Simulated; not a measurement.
# F6KAgCs2, PBE0: a self-consistent calculation at fixed positions

Program: an electronic-structure code (development build), plane waves with its own PAW datasets. The cell is strained, with displaced atoms. It was generated, and needn't be a real material.

## Input

Lengths are in Å, energies in eV and positions fractional. Keys for the starting density, mixing and convergence are left out.

```yaml
crystal:
  lattice:
    - [0.000946, 4.594832, 4.592931]
    - [4.596111, -0.002375, 4.596252]
    - [4.59529, 4.59733, -0.001553]
  atoms:
    - { symbol: F, position: [0.76594, 0.23783, 0.221594] }
    - { symbol: F, position: [0.231356, 0.777692, 0.222353] }
    - { symbol: F, position: [0.222892, 0.766754, 0.780531] }
    - { symbol: F, position: [0.759338, 0.235501, 0.767094] }
    - { symbol: F, position: [0.229589, 0.234646, 0.774269] }
    - { symbol: F, position: [0.773943, 0.765063, 0.230244] }
    - { symbol: K, position: [0.497105, 0.512885, 0.49133] }
    - { symbol: Ag, position: [0.008209, 0.010239, 0.983687] }
    - { symbol: Cs, position: [0.257544, 0.240348, 0.237236] }
    - { symbol: Cs, position: [0.75221, 0.746516, 0.745261] }
kpoints:
  mp_grid: { grid: [2, 2, 2], shift: [0, 0, 0] }
magnetization:
  spin_polarized: false
scf:
  occupations: { method: fermi_dirac, width: 0.0368 }
hamiltonian:
  pseudopotentials: { kind: paw }
  xc: pbe0
basis:
  ecutwfc: 420
```

## Result

The hybrid ran on the mesh above. Its free energy and density were then corrected to a 4×4×4 mesh, by adding the change that a PBE run showed between the two meshes.

- Free energy: -25333.9818 eV per cell, -2533.3982 eV per atom (its zero depends on the PAW datasets)
- Valence electrons: 88
- k-points at the start of the run: 8
- Spin: not polarised

Electrons near each atom are the smooth valence density's integral over a sphere (radii in Å: F 0.96, K 1.40, Ag 1.40, Cs 1.40). The spheres may overlap, only waves up to 11 Å⁻¹ are summed, and the values aren't ionic charges.

| Atom | Electrons |
|---|---|
| F 1 | 6.63 |
| F 2 | 6.72 |
| F 3 | 6.65 |
| F 4 | 6.71 |
| F 5 | 6.72 |
| F 6 | 6.69 |
| K 7 | 7.94 |
| Ag 8 | 17.98 |
| Cs 9 | 6.69 |
| Cs 10 | 6.69 |

Long-wave Fourier components of the smooth valence density, as the integral over the cell of the density times exp(-iG·r), in electrons:

| h k l | d, Å | Re | Im |
|---|---|---|---|
| 0 1 0 | 5.309 | 13.4 | -0.53 |
| 0 0 1 | 5.308 | 15.3 | 1.25 |
| 1 1 1 | 5.306 | 13.0 | -0.14 |
| 1 0 0 | 5.304 | 13.5 | -0.83 |
| 1 0 1 | 4.597 | 24.3 | 0.25 |
| 1 1 0 | 4.595 | 24.3 | -2.07 |
| 0 1 1 | 4.595 | 25.0 | -0.64 |
| 0 1 -1 | 3.252 | 14.2 | -2.42 |
| 1 1 2 | 3.250 | 14.8 | 1.11 |
| 1 -1 0 | 3.250 | 14.6 | -1.28 |
| 1 2 1 | 3.250 | 14.5 | -0.72 |
| 1 0 -1 | 3.249 | 14.9 | -3.32 |
| 2 1 1 | 3.248 | 14.1 | -0.15 |
| 1 -1 1 | 2.773 | 4.58 | 0.22 |

This state isn't known to be the ground state.
